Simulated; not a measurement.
# FeNH3F2, PBE: a self-consistent calculation at fixed positions

Program: an electronic-structure code (development build), plane waves with its own PAW datasets. The system is an isolated atom, molecule or cluster in a periodic box.

## Input

Lengths are in Å, energies in eV and positions fractional. Keys for the starting density, mixing and convergence are left out.

```yaml
crystal:
  lattice:
    - [13.775461, 0.0, 0.0]
    - [0.0, 13.602461, 0.0]
    - [0.0, 0.0, 13.681091]
  atoms:
    - { symbol: Fe, position: [0.47548151, 0.554854503, 0.519512233] }
    - { symbol: "N", position: [0.557792999, 0.450961131, 0.450466044] }
    - { symbol: H, position: [0.515682744, 0.397769556, 0.421322707] }
    - { symbol: H, position: [0.60336781, 0.488501376, 0.395483425] }
    - { symbol: H, position: [0.607225878, 0.423799992, 0.498341101] }
    - { symbol: F, position: [0.416176595, 0.494468175, 0.604516575] }
    - { symbol: F, position: [0.392774122, 0.602230444, 0.438584933] }
kpoints:
  mp_grid: { grid: [1, 1, 1], shift: [0.0, 0.0, 0.0] }
magnetization:
  spin_polarized: false
scf:
  occupations: { method: cold, width: 0.0435 }
  lower_state_search: "off"
hamiltonian:
  pseudopotentials: { kind: paw }
  xc: pbe
basis:
  ecutwfc: 420
```

## Result

- Free energy: -6526.4192 eV per cell, -932.3456 eV per atom (its zero depends on the PAW datasets)
- Energy extrapolated to zero smearing: -6526.4192 eV per cell
- Valence electrons: 38
- k-points at the start of the run: 1
- Spin: not polarised

Electrons near each atom are the smooth valence density's integral over a sphere (radii in Å: Fe 1.40, N 1.02, H 0.66, F 0.96). The spheres may overlap, only waves up to 11 Å⁻¹ are summed, and the values aren't ionic charges.

| Atom | Electrons |
|---|---|
| Fe 1 | 16.99 |
| N 2 | 5.41 |
| H 3 | 0.96 |
| H 4 | 0.81 |
| H 5 | 0.96 |
| F 6 | 6.76 |
| F 7 | 6.70 |

Long-wave Fourier components of the smooth valence density, as its integral over the cell times exp(-iG·r), in electrons:

| h k l | d, Å | Re | Im |
|---|---|---|---|
| 1 0 0 | 13.775 | -33.9 | -7.57 |
| 0 0 1 | 13.681 | -34.7 | 1.13 |
| 0 1 0 | 13.602 | -34.5 | 6.86 |
| 1 0 1 | 9.707 | 32.7 | 5.26 |
| 1 0 -1 | 9.707 | 29.4 | 7.86 |
| 1 1 0 | 9.679 | 35.0 | 0.63 |
| 1 -1 0 | 9.679 | 26.8 | 12.6 |
| 0 1 1 | 9.646 | 31.8 | -8.27 |
| 0 1 -1 | 9.646 | 31.0 | -4.90 |
| 1 1 1 | 7.902 | -34.1 | 0.59 |
| 1 1 -1 | 7.902 | -30.1 | -0.42 |
| 1 -1 1 | 7.902 | -26.2 | -8.53 |
| 1 -1 -1 | 7.902 | -22.6 | -14.4 |
| 2 0 0 | 6.888 | 23.6 | 12.3 |

This state isn't known to be the ground state.
